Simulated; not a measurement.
# Ge2Te2Zr2, a composed functional: a self-consistent calculation at fixed positions

Program: an electronic-structure code (development build), plane waves with its own PAW datasets. The cell is strained, with displaced atoms. It was generated, and needn't be a real material.

## Input

Lengths are in Å, energies in eV and positions fractional. Keys for the starting density, mixing and convergence are left out.

```yaml
crystal:
  lattice:
    - [3.86493, 0.085825, 0.094703]
    - [0.085825, 3.924658, -0.074164]
    - [0.210644, -0.164961, 8.794431]
  atoms:
    - { symbol: Ge, position: [0.977921, 0.958375, 0.980429] }
    - { symbol: Ge, position: [0.516142, 0.500632, 0.001144] }
    - { symbol: Te, position: [0.007066, 0.500596, 0.622946] }
    - { symbol: Te, position: [0.491885, 0.97932, 0.36182] }
    - { symbol: Zr, position: [0.000645, 0.489042, 0.244951] }
    - { symbol: Zr, position: [0.504088, 0.974277, 0.760318] }
kpoints:
  mp_grid: { grid: [5, 5, 2], shift: [0.0, 0.5, 0.0] }
magnetization:
  spin_polarized: false
scf:
  occupations: { method: fermi_dirac }
  lower_state_search: "off"
hamiltonian:
  pseudopotentials: { kind: paw }
  xc: { exchange: r2scan, correlation: pbesol }
basis:
  ecutwfc: 500
```

## Result

- Free energy: -31034.1739 eV per cell, -5172.3623 eV per atom (its zero depends on the PAW datasets)
- Energy extrapolated to zero smearing: -31034.1569 eV per cell
- Valence electrons: 84
- k-points at the start of the run: 26
- Spin: not polarised

Electrons near each atom are the smooth valence density's integral over a sphere (radii in Å: Ge 1.40, Te 1.40, Zr 1.40). The spheres may overlap, only waves up to 11 Å⁻¹ are summed, and the values aren't ionic charges.

| Atom | Electrons |
|---|---|
| Ge 1 | 13.13 |
| Ge 2 | 13.10 |
| Te 3 | 14.29 |
| Te 4 | 14.33 |
| Zr 5 | 9.92 |
| Zr 6 | 9.97 |

Long-wave Fourier components of the smooth valence density, as its integral over the cell times exp(-iG·r), in electrons:

| h k l | d, Å | Re | Im |
|---|---|---|---|
| 0 0 1 | 8.782 | 7.29 | 0.55 |
| 0 0 2 | 4.391 | 4.60 | 3.02 |
| 0 1 0 | 3.920 | -0.54 | 5.16 |
| 1 0 0 | 3.859 | -0.06 | 1.72 |
| 0 1 -1 | 3.633 | 1.56 | 2.29 |
| 1 0 1 | 3.599 | -1.61 | 6.34 |
| 0 1 1 | 3.528 | -0.29 | 1.37 |
| 1 0 -1 | 3.470 | -0.64 | 0.02 |
| 0 1 -2 | 2.983 | -0.35 | -20.5 |
| 1 0 2 | 2.973 | 1.13 | -15.1 |
| 0 0 3 | 2.927 | 30.7 | 5.36 |
| 0 1 2 | 2.869 | -4.07 | 23.1 |
| 1 0 -2 | 2.830 | 1.62 | 18.6 |
| 1 1 0 | 2.814 | -10.5 | 0.40 |

This state isn't known to be the ground state.
